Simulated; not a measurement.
# O8Ti4Mg2, r2SCAN: a self-consistent calculation at fixed positions

Program: an electronic-structure code (development build), plane waves with its own PAW datasets. The cell matches entry 1541493 of the Crystallography Open Database, at 1.019 times its volume per atom.

## Input

Lengths are in Å, energies in eV and positions fractional. Keys for the starting density, mixing and convergence are left out.

```yaml
crystal:
  lattice:
    - [0.0, 4.26370178, 4.26370178]
    - [4.26370178, 0.0, 4.26370178]
    - [4.26370178, 4.26370178, 0.0]
  atoms:
    - { symbol: O, position: [0.375, 0.375, 0.375] }
    - { symbol: O, position: [0.375, 0.875, 0.875] }
    - { symbol: O, position: [0.375, 0.375, 0.875] }
    - { symbol: O, position: [0.875, 0.375, 0.875] }
    - { symbol: O, position: [0.875, 0.375, 0.375] }
    - { symbol: O, position: [0.875, 0.875, 0.875] }
    - { symbol: O, position: [0.375, 0.875, 0.375] }
    - { symbol: O, position: [0.875, 0.875, 0.375] }
    - { symbol: Ti, position: [0.625, 0.625, 0.625] }
    - { symbol: Ti, position: [0.125, 0.625, 0.625] }
    - { symbol: Ti, position: [0.625, 0.625, 0.125] }
    - { symbol: Ti, position: [0.625, 0.125, 0.625] }
    - { symbol: Mg, position: [0.0, 0.0, 0.0] }
    - { symbol: Mg, position: [0.25, 0.25, 0.25] }
kpoints:
  mp_grid: { grid: [4, 4, 4], shift: [0.0, 0.0, 0.0] }
magnetization:
  spin_polarized: false
scf:
  occupations: { method: fermi_dirac }
  lower_state_search: "off"
hamiltonian:
  pseudopotentials: { kind: paw }
  xc: r2scan
basis:
  ecutwfc: 500
```

## Result

- Free energy: -18439.6901 eV per cell, -1317.1207 eV per atom (its zero depends on the PAW datasets)
- Energy extrapolated to zero smearing: -18439.5544 eV per cell
- Valence electrons: 116
- k-points at the start of the run: 8
- Spin: not polarised

Electrons near each atom are the smooth valence density's integral over a sphere (radii in Å: O 0.95, Ti 1.40, Mg 1.40). The spheres may overlap, only waves up to 11 Å⁻¹ are summed, and the values aren't ionic charges.

| Atom | Electrons |
|---|---|
| O 1 | 5.77 |
| O 2 | 5.77 |
| O 3 | 5.77 |
| O 4 | 5.77 |
| O 5 | 5.77 |
| O 6 | 5.77 |
| O 7 | 5.77 |
| O 8 | 5.77 |
| Ti 9 | 11.12 |
| Ti 10 | 11.12 |
| Ti 11 | 11.12 |
| Ti 12 | 11.12 |
| Mg 13 | 10.68 |
| Mg 14 | 10.68 |

Long-wave Fourier components of the smooth valence density, as its integral over the cell times exp(-iG·r), in electrons:

| h k l | d, Å | Re | Im |
|---|---|---|---|
| 0 0 1 | 4.923 | -5.01 | 5.01 |
| 0 1 0 | 4.923 | -5.01 | 5.01 |
| 1 0 0 | 4.923 | -5.01 | 5.01 |
| 1 1 1 | 4.923 | -5.01 | -5.01 |
| 0 1 -1 | 3.015 | 14.3 | 0.00 |
| 1 0 -1 | 3.015 | 14.3 | 0.00 |
| 1 1 2 | 3.015 | 14.3 | 0.00 |
| 1 -1 0 | 3.015 | 14.3 | 0.00 |
| 1 2 1 | 3.015 | 14.3 | 0.00 |
| 2 1 1 | 3.015 | 14.3 | 0.00 |
| 0 1 2 | 2.571 | 15.6 | 15.6 |
| 0 2 1 | 2.571 | 15.6 | 15.6 |
| 1 0 2 | 2.571 | 15.6 | 15.6 |
| 1 1 -1 | 2.571 | 15.6 | -15.6 |

This state isn't known to be the ground state.
